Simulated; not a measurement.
# Ca2H2I2, B3LYP: a self-consistent calculation at fixed positions

Program: an electronic-structure code (development build), plane waves with its own PAW datasets. The cell is strained, with displaced atoms. It was generated, and needn't be a real material.

## Input

Lengths are in Å, energies in eV and positions fractional. Keys for the starting density, mixing and convergence are left out.

```yaml
crystal:
  lattice:
    - [3.964233, 0.00031, -0.002298]
    - [0.00031, 3.967778, -0.001668]
    - [-0.005047, -0.003663, 8.707738]
  atoms:
    - { symbol: Ca, position: [0.006775, 0.495327, 0.15993] }
    - { symbol: Ca, position: [0.503626, 0.000983, 0.83785] }
    - { symbol: H, position: [0.99607, 0.998216, 0.998403] }
    - { symbol: H, position: [0.495849, 0.493762, 0.997629] }
    - { symbol: I, position: [0.999477, 0.484269, 0.672256] }
    - { symbol: I, position: [0.489649, 0.985816, 0.326371] }
kpoints:
  mp_grid: { grid: [3, 3, 1], shift: [0, 0, 0] }
magnetization:
  spin_polarized: false
scf:
  occupations: { method: gaussian, width: 0.2076 }
hamiltonian:
  pseudopotentials: { kind: paw }
  xc: b3lyp
basis:
  ecutwfc: 420
```

## Result

The hybrid ran on the mesh above. Its free energy and density were then corrected to a 5×5×2 mesh, by adding the change that a BLYP run showed between the two meshes.

- Free energy: -18741.7727 eV per cell, -3123.6288 eV per atom (its zero depends on the PAW datasets)
- Valence electrons: 56
- k-points at the start of the run: 5
- Spin: not polarised

Electrons near each atom are the smooth valence density's integral over a sphere (radii in Å: Ca 1.40, H 0.66, I 1.40). The spheres may overlap, only waves up to 11 Å⁻¹ are summed, and the values aren't ionic charges.

| Atom | Electrons |
|---|---|
| Ca 1 | 8.37 |
| Ca 2 | 8.37 |
| H 3 | 0.67 |
| H 4 | 0.67 |
| I 5 | 15.23 |
| I 6 | 15.22 |

Long-wave Fourier components of the smooth valence density, as its integral over the cell times exp(-iG·r), in electrons:

| h k l | d, Å | Re | Im |
|---|---|---|---|
| 0 0 1 | 8.708 | -3.12 | 0.03 |
| 0 0 2 | 4.354 | -19.1 | -0.17 |
| 0 1 0 | 3.968 | 0.02 | -0.39 |
| 1 0 0 | 3.964 | 0.02 | -0.91 |
| 0 1 -1 | 3.612 | -1.83 | 9.80 |
| 1 0 -1 | 3.610 | 1.05 | -9.68 |
| 0 1 1 | 3.610 | 1.85 | -9.97 |
| 1 0 1 | 3.606 | -1.10 | 10.2 |
| 0 1 -2 | 2.934 | 1.37 | -26.1 |
| 1 0 -2 | 2.933 | 0.04 | 26.7 |
| 0 1 2 | 2.931 | -1.94 | 26.3 |
| 1 0 2 | 2.929 | 0.50 | -25.9 |
| 0 0 3 | 2.903 | 10.2 | 0.08 |
| 1 1 0 | 2.805 | -27.8 | -2.13 |

This state isn't known to be the ground state.
